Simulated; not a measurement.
# ClPd4Sb2, r2SCAN: a self-consistent calculation at fixed positions

Program: an electronic-structure code (development build), plane waves with its own PAW datasets. The cell is a known structure type with other elements put in, at an estimated volume. It was generated, and needn't be a real material.

## Input

Lengths are in Å, energies in eV and positions fractional. Keys for the starting density, mixing and convergence are left out.

```yaml
crystal:
  lattice:
    - [2.22697063, 3.85721886, 0.0]
    - [-2.22697063, 3.85721886, 0.0]
    - [0.0, -2.57147891, 7.7593645]
  atoms:
    - { symbol: Cl, position: [0.0, 0.0, 0.0] }
    - { symbol: Pd, position: [0.14196, 0.14196, 0.42588] }
    - { symbol: Pd, position: [0.85804, 0.85804, 0.57412] }
    - { symbol: Pd, position: [0.43411, 0.43411, 0.30233] }
    - { symbol: Pd, position: [0.56589, 0.56589, 0.69767] }
    - { symbol: Sb, position: [0.25634, 0.25634, 0.76902] }
    - { symbol: Sb, position: [0.74366, 0.74366, 0.23098] }
kpoints:
  mp_grid: { grid: [5, 5, 3], shift: [0.5, 0.5, 0.5] }
magnetization:
  spin_polarized: false
scf:
  occupations: { method: fermi_dirac }
  lower_state_search: "off"
hamiltonian:
  pseudopotentials: { kind: paw }
  xc: r2scan
basis:
  ecutwfc: 500
```

## Result

- Free energy: -42026.5264 eV per cell, -6003.7895 eV per atom (its zero depends on the PAW datasets)
- Energy extrapolated to zero smearing: -42026.4592 eV per cell
- Valence electrons: 109
- k-points at the start of the run: 24
- Spin: not polarised

Electrons near each atom are the smooth valence density's integral over a sphere (radii in Å: Cl 1.28, Pd 1.40, Sb 1.40). The spheres may overlap, only waves up to 11 Å⁻¹ are summed, and the values aren't ionic charges.

| Atom | Electrons |
|---|---|
| Cl 1 | 6.18 |
| Pd 2 | 17.36 |
| Pd 3 | 17.36 |
| Pd 4 | 17.42 |
| Pd 5 | 17.42 |
| Sb 6 | 13.13 |
| Sb 7 | 13.13 |

Long-wave Fourier components of the smooth valence density, as its integral over the cell times exp(-iG·r), in electrons:

| h k l | d, Å | Re | Im |
|---|---|---|---|
| 0 0 1 | 7.759 | -31.2 | 0.00 |
| 0 0 2 | 3.880 | -21.2 | 0.00 |
| 0 1 0 | 3.805 | -4.09 | 0.00 |
| 1 1 -1 | 3.805 | -4.09 | 0.00 |
| 1 0 0 | 3.805 | -4.09 | 0.00 |
| 0 1 -1 | 3.661 | -3.47 | 0.00 |
| 1 1 0 | 3.661 | -3.48 | 0.00 |
| 1 0 -1 | 3.661 | -3.47 | 0.00 |
| 0 1 1 | 3.215 | -2.16 | 0.00 |
| 1 1 -2 | 3.215 | -2.16 | 0.00 |
| 1 0 1 | 3.215 | -2.16 | 0.00 |
| 0 1 -2 | 2.970 | 5.42 | 0.00 |
| 1 1 1 | 2.970 | 5.42 | 0.00 |
| 1 0 -2 | 2.970 | 5.42 | 0.00 |

This state isn't known to be the ground state.
